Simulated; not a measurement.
# O4ILaBi2, a composed functional: a self-consistent calculation at fixed positions

Program: an electronic-structure code (development build), plane waves with its own PAW datasets. The cell is a known structure type with other elements put in, then strained and with its atoms displaced. It was generated, and needn't be a real material.

## Input

Lengths are in Å, energies in eV and positions fractional. Keys for the starting density, mixing and convergence are left out.

```yaml
crystal:
  lattice:
    - [4.009749, -0.01237, -0.001106]
    - [-0.01237, 4.056285, 0.000397]
    - [-0.002681, 0.000962, 9.949846]
  atoms:
    - { symbol: O, position: [0.489481, 0.98595, 0.84829] }
    - { symbol: O, position: [0.995572, 0.511527, 0.861754] }
    - { symbol: O, position: [0.510347, 0.016823, 0.159889] }
    - { symbol: O, position: [0.023431, 0.483078, 0.160839] }
    - { symbol: I, position: [0.040177, 0.017344, 0.496995] }
    - { symbol: La, position: [0.018801, 0.996416, 0.008128] }
    - { symbol: Bi, position: [0.520121, 0.480621, 0.728301] }
    - { symbol: Bi, position: [0.518307, 0.52866, 0.263485] }
kpoints:
  mp_grid: { grid: [5, 5, 2], shift: [0.5, 0.0, 0.5] }
magnetization:
  spin_polarized: false
scf:
  occupations: { method: fermi_dirac }
  lower_state_search: "off"
hamiltonian:
  pseudopotentials: { kind: paw }
  xc: { exchange: { b88: 0.59, pbe: 0.41 }, correlation: pbe }
basis:
  ecutwfc: 420
```

## Result

- Free energy: -40913.2665 eV per cell, -5114.1583 eV per atom (its zero depends on the PAW datasets)
- Energy extrapolated to zero smearing: -40913.2664 eV per cell
- Valence electrons: 82
- k-points at the start of the run: 25
- Spin: not polarised

Electrons near each atom are the smooth valence density's integral over a sphere (radii in Å: O 0.95, I 1.40, La 1.40, Bi 1.40). The spheres may overlap, only waves up to 11 Å⁻¹ are summed, and the values aren't ionic charges.

| Atom | Electrons |
|---|---|
| O 1 | 5.60 |
| O 2 | 5.60 |
| O 3 | 5.66 |
| O 4 | 5.66 |
| I 5 | 15.11 |
| La 6 | 8.22 |
| Bi 7 | 12.54 |
| Bi 8 | 12.68 |

Long-wave Fourier components of the smooth valence density, as the integral over the cell of the density times exp(-iG·r), in electrons:

| h k l | d, Å | Re | Im |
|---|---|---|---|
| 0 0 1 | 9.950 | 4.16 | -1.53 |
| 0 0 2 | 4.975 | -8.55 | -0.60 |
| 0 1 0 | 4.056 | -1.23 | -0.92 |
| 1 0 0 | 4.010 | -1.71 | -2.06 |
| 0 1 1 | 3.756 | -3.19 | 1.11 |
| 0 1 -1 | 3.756 | -5.70 | 1.61 |
| 1 0 -1 | 3.720 | -3.18 | 2.42 |
| 1 0 1 | 3.718 | -3.91 | 1.08 |
| 0 0 3 | 3.317 | -19.0 | 1.78 |
| 0 1 2 | 3.144 | 27.8 | -0.79 |
| 0 1 -2 | 3.143 | 32.0 | -1.82 |
| 1 0 -2 | 3.123 | 30.9 | -5.77 |
| 1 0 2 | 3.121 | 30.8 | -3.77 |
| 1 -1 0 | 2.860 | 10.5 | -2.68 |

This state isn't known to be the ground state.
